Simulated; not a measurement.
# TlCs2Br6, r2SCAN: a self-consistent calculation at fixed positions

Program: an electronic-structure code (development build), plane waves with its own PAW datasets. The cell is a known structure type with other elements put in, at an estimated volume. It was generated, and needn't be a real material.

## Input

Lengths are in Å, energies in eV and positions fractional. Keys for the starting density, mixing and convergence are left out.

```yaml
crystal:
  lattice:
    - [0.0, 5.4287, 5.4287]
    - [5.4287, 0.0, 5.4287]
    - [5.4287, 5.4287, 0.0]
  atoms:
    - { symbol: Tl, position: [0.0, 0.0, 0.0] }
    - { symbol: Cs, position: [0.25, 0.25, 0.25] }
    - { symbol: Cs, position: [0.75, 0.75, 0.75] }
    - { symbol: Br, position: [0.765, 0.235, 0.235] }
    - { symbol: Br, position: [0.235, 0.765, 0.235] }
    - { symbol: Br, position: [0.235, 0.765, 0.765] }
    - { symbol: Br, position: [0.765, 0.235, 0.765] }
    - { symbol: Br, position: [0.235, 0.235, 0.765] }
    - { symbol: Br, position: [0.765, 0.765, 0.235] }
kpoints:
  mp_grid: { grid: [3, 3, 3], shift: [0.0, 0.0, 0.0] }
magnetization:
  spin_polarized: false
scf:
  occupations: { method: fermi_dirac }
  lower_state_search: "off"
hamiltonian:
  pseudopotentials: { kind: paw }
  xc: r2scan
basis:
  ecutwfc: 500
```

## Result

- Free energy: -39597.2811 eV per cell, -4399.6979 eV per atom (its zero depends on the PAW datasets)
- Energy extrapolated to zero smearing: -39597.1717 eV per cell
- Valence electrons: 73
- k-points at the start of the run: 4
- Spin: not polarised

Electrons near each atom are the smooth valence density's integral over a sphere (radii in Å: Tl 1.40, Cs 1.40, Br 1.40). The spheres may overlap, only waves up to 11 Å⁻¹ are summed, and the values aren't ionic charges.

| Atom | Electrons |
|---|---|
| Tl 1 | 11.50 |
| Cs 2 | 6.68 |
| Cs 3 | 6.68 |
| Br 4 | 6.11 |
| Br 5 | 6.11 |
| Br 6 | 6.11 |
| Br 7 | 6.11 |
| Br 8 | 6.11 |
| Br 9 | 6.11 |

Long-wave Fourier components of the smooth valence density, as its integral over the cell times exp(-iG·r), in electrons:

| h k l | d, Å | Re | Im |
|---|---|---|---|
| 0 0 1 | 6.269 | 14.1 | 0.00 |
| 0 1 0 | 6.269 | 14.1 | 0.00 |
| 1 0 0 | 6.269 | 14.1 | 0.00 |
| 1 1 1 | 6.269 | 14.1 | 0.00 |
| 0 1 1 | 5.429 | 8.97 | 0.00 |
| 1 0 1 | 5.429 | 8.97 | 0.00 |
| 1 1 0 | 5.429 | 8.97 | 0.00 |
| 0 1 -1 | 3.839 | 9.31 | 0.00 |
| 1 0 -1 | 3.839 | 9.31 | 0.00 |
| 1 1 2 | 3.839 | 9.31 | 0.00 |
| 1 2 1 | 3.839 | 9.31 | 0.00 |
| 1 -1 0 | 3.839 | 9.31 | 0.00 |
| 2 1 1 | 3.839 | 9.31 | 0.00 |
| 0 1 2 | 3.274 | 6.84 | 0.00 |

This state isn't known to be the ground state.
